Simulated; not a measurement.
# Pb2Nb2F4, a composed functional: a self-consistent calculation at fixed positions

Program: an electronic-structure code (development build), plane waves with its own PAW datasets. The cell is a known structure type with other elements put in, then strained and with its atoms displaced. It was generated, and needn't be a real material.

## Input

Lengths are in Å, energies in eV and positions fractional. Keys for the starting density, mixing and convergence are left out.

```yaml
crystal:
  lattice:
    - [1.771436, 3.047867, -0.010923]
    - [-1.749233, 3.035048, -0.013824]
    - [0.010388, -0.051158, 12.563832]
  atoms:
    - { symbol: Pb, position: [0.01152, 0.986724, 0.999774] }
    - { symbol: Pb, position: [0.009773, 0.001911, 0.49907] }
    - { symbol: Nb, position: [0.323818, 0.334221, 0.749678] }
    - { symbol: Nb, position: [0.671143, 0.650248, 0.247646] }
    - { symbol: F, position: [0.329611, 0.338486, 0.123553] }
    - { symbol: F, position: [0.653076, 0.670872, 0.625067] }
    - { symbol: F, position: [0.348574, 0.325116, 0.373596] }
    - { symbol: F, position: [0.692672, 0.662366, 0.871594] }
kpoints:
  mp_grid: { grid: [4, 4, 1], shift: [0, 0, 0] }
magnetization:
  spin_polarized: false
scf:
  occupations: { method: fermi_dirac }
hamiltonian:
  pseudopotentials: { kind: paw }
  xc: { exchange: pbesol, correlation: pbesol, exx: { coeff: 0.222 } }
basis:
  ecutwfc: 420
```

## Result

The hybrid ran on the mesh above. Its free energy and density were then corrected to a 6×6×2 mesh, by adding the change that a PBEsol run showed between the two meshes.

- Free energy: -35810.0387 eV per cell, -4476.2548 eV per atom (its zero depends on the PAW datasets)
- Valence electrons: 82
- k-points at the start of the run: 10
- Spin: not polarised

Electrons near each atom are the smooth valence density's integral over a sphere (radii in Å: Pb 1.40, Nb 1.40, F 0.96). The spheres may overlap, only waves up to 11 Å⁻¹ are summed, and the values aren't ionic charges.

| Atom | Electrons |
|---|---|
| Pb 1 | 11.91 |
| Pb 2 | 11.91 |
| Nb 3 | 10.83 |
| Nb 4 | 10.83 |
| F 5 | 6.70 |
| F 6 | 6.69 |
| F 7 | 6.69 |
| F 8 | 6.69 |

Long-wave Fourier components of the smooth valence density, as its integral over the cell times exp(-iG·r), in electrons:

| h k l | d, Å | Re | Im |
|---|---|---|---|
| 0 0 1 | 12.563 | 0.14 | 0.05 |
| 0 0 2 | 6.282 | 1.56 | -0.20 |
| 0 0 3 | 4.188 | -0.37 | -0.42 |
| 0 0 4 | 3.141 | 7.56 | -0.15 |
| 1 0 0 | 3.057 | -1.84 | -0.77 |
| 1 1 0 | 3.041 | -2.41 | -0.51 |
| 0 1 0 | 3.037 | -3.01 | 0.12 |
| 1 0 -1 | 2.972 | 2.60 | -0.56 |
| 1 0 1 | 2.968 | -0.31 | 0.74 |
| 1 1 -1 | 2.962 | -2.42 | 2.22 |
| 0 1 -1 | 2.956 | 1.74 | 0.32 |
| 1 1 1 | 2.950 | 0.98 | -0.28 |
| 0 1 1 | 2.949 | -2.78 | 1.11 |
| 1 0 -2 | 2.751 | 19.8 | -1.82 |

This state isn't known to be the ground state.
